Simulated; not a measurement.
# SiGa2Er3IrMn2, PBE: a self-consistent calculation at fixed positions

Program: an electronic-structure code (development build), plane waves with its own PAW datasets. The cell is a crystal's, with a point defect. It was generated, and needn't be a real material.

## Input

Lengths are in Å, energies in eV and positions fractional. Keys for the starting density, mixing and convergence are left out.

```yaml
crystal:
  lattice:
    - [3.535075, 6.013952, 0.007968]
    - [-3.252529, 5.850825, -0.140179]
    - [0.090332, -0.046543, 4.391722]
  atoms:
    - { symbol: Si, position: [0.000595, 0.001872, 0.504322] }
    - { symbol: Ga, position: [0.326371, 0.343859, 0.006264] }
    - { symbol: Ga, position: [0.658018, 0.667714, 0.994508] }
    - { symbol: Er, position: [0.561616, 0.431592, 0.497906] }
    - { symbol: Er, position: [0.439068, 0.984291, 0.507451] }
    - { symbol: Er, position: [0.988726, 0.577242, 0.493748] }
    - { symbol: Ir, position: [0.26467, 0.724495, 0.000425] }
    - { symbol: Mn, position: [0.712418, 0.021278, 0.019551] }
    - { symbol: Mn, position: [0.998568, 0.25369, 0.003944] }
kpoints:
  mp_grid: { grid: [3, 3, 4], shift: [0.5, 0.0, 0.5] }
magnetization:
  spin_polarized: false
scf:
  occupations: { method: fermi_dirac }
  lower_state_search: "off"
hamiltonian:
  pseudopotentials: { kind: paw }
  xc: pbe
basis:
  ecutwfc: 420
```

## Result

- Free energy: -64193.5641 eV per cell, -7132.6182 eV per atom (its zero depends on the PAW datasets)
- Energy extrapolated to zero smearing: -64192.6533 eV per cell
- Valence electrons: 143
- k-points at the start of the run: 18
- Spin: not polarised

Electrons near each atom are the smooth valence density's integral over a sphere (radii in Å: Si 1.40, Ga 1.40, Er 1.40, Ir 1.40, Mn 1.40). The spheres may overlap, only waves up to 11 Å⁻¹ are summed, and the values aren't ionic charges.

| Atom | Electrons |
|---|---|
| Si 1 | 3.10 |
| Ga 2 | 12.45 |
| Ga 3 | 12.31 |
| Er 4 | 20.07 |
| Er 5 | 20.06 |
| Er 6 | 20.03 |
| Ir 7 | 15.90 |
| Mn 8 | 14.28 |
| Mn 9 | 14.25 |

Long-wave Fourier components of the smooth valence density, as its integral over the cell times exp(-iG·r), in electrons:

| h k l | d, Å | Re | Im |
|---|---|---|---|
| 1 0 0 | 6.010 | -16.5 | -0.54 |
| 1 1 0 | 5.926 | -10.5 | 0.40 |
| 0 1 0 | 5.764 | -14.0 | 2.46 |
| 0 0 1 | 4.388 | 4.48 | -1.98 |
| 1 0 1 | 3.589 | 10.9 | -3.14 |
| 0 1 -1 | 3.575 | 10.8 | -3.74 |
| 1 1 -1 | 3.566 | 9.67 | 0.94 |
| 1 0 -1 | 3.500 | 8.60 | -0.98 |
| 1 1 1 | 3.488 | 14.3 | 0.73 |
| 2 1 0 | 3.487 | -9.53 | -2.57 |
| 0 1 1 | 3.413 | 8.81 | -3.38 |
| 1 -1 0 | 3.389 | -12.1 | 2.00 |
| 1 2 0 | 3.343 | -9.91 | -5.99 |
| 2 0 0 | 3.005 | 18.8 | -1.61 |

This state isn't known to be the ground state.
